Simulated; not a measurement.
# OPd, PBE: a self-consistent calculation at fixed positions

Program: an electronic-structure code (development build), plane waves with its own PAW datasets. The cell is a known structure type with other elements put in, then strained and with its atoms displaced. It was generated, and needn't be a real material.

## Input

Lengths are in Å, energies in eV and positions fractional. Keys for the starting density, mixing and convergence are left out.

```yaml
crystal:
  lattice:
    - [2.774292, -0.011907, -0.022713]
    - [-0.011907, 2.842105, 0.012605]
    - [-0.022713, 0.012605, 2.650008]
  atoms:
    - { symbol: O, position: [0.437809, 0.552807, 0.575025] }
    - { symbol: Pd, position: [0.99188, 0.045918, 0.962413] }
kpoints:
  mp_grid: { grid: [6, 6, 7], shift: [0.5, 0.0, 0.5] }
magnetization:
  spin_polarized: false
scf:
  occupations: { method: fermi_dirac, width: 0.0117 }
  lower_state_search: "off"
hamiltonian:
  pseudopotentials: { kind: paw }
  xc: pbe
basis:
  ecutwfc: 420
```

## Result

- Free energy: -7536.8701 eV per cell, -3768.4350 eV per atom (its zero depends on the PAW datasets)
- Energy extrapolated to zero smearing: -7536.8694 eV per cell
- Valence electrons: 24
- k-points at the start of the run: 126
- Spin: not polarised

Electrons near each atom are the smooth valence density's integral over a sphere (radii in Å: O 0.95, Pd 1.40). The spheres may overlap, only waves up to 11 Å⁻¹ are summed, and the values aren't ionic charges.

| Atom | Electrons |
|---|---|
| O 1 | 5.50 |
| Pd 2 | 17.32 |

Long-wave Fourier components of the smooth valence density, as the integral over the cell of the density times exp(-iG·r), in electrons:

| h k l | d, Å | Re | Im |
|---|---|---|---|
| 0 1 0 | 2.842 | 6.67 | -1.79 |
| 1 0 0 | 2.774 | 7.03 | -1.02 |
| 0 0 1 | 2.650 | 6.55 | 4.22 |
| 1 -1 0 | 1.993 | 9.21 | 4.41 |
| 1 1 0 | 1.977 | 10.0 | -1.56 |
| 0 1 1 | 1.947 | 9.09 | -2.39 |
| 1 0 -1 | 1.932 | 8.77 | 0.79 |
| 0 1 -1 | 1.929 | 8.85 | -3.15 |
| 1 0 1 | 1.900 | 9.25 | 1.72 |
| 1 -1 -1 | 1.607 | 4.21 | -1.38 |
| 1 1 -1 | 1.589 | 2.60 | -3.23 |
| 1 1 1 | 1.580 | 2.99 | 0.78 |
| 1 -1 1 | 1.579 | 2.11 | 2.11 |
| 0 2 0 | 1.421 | 4.40 | -3.02 |

This state isn't known to be the ground state.
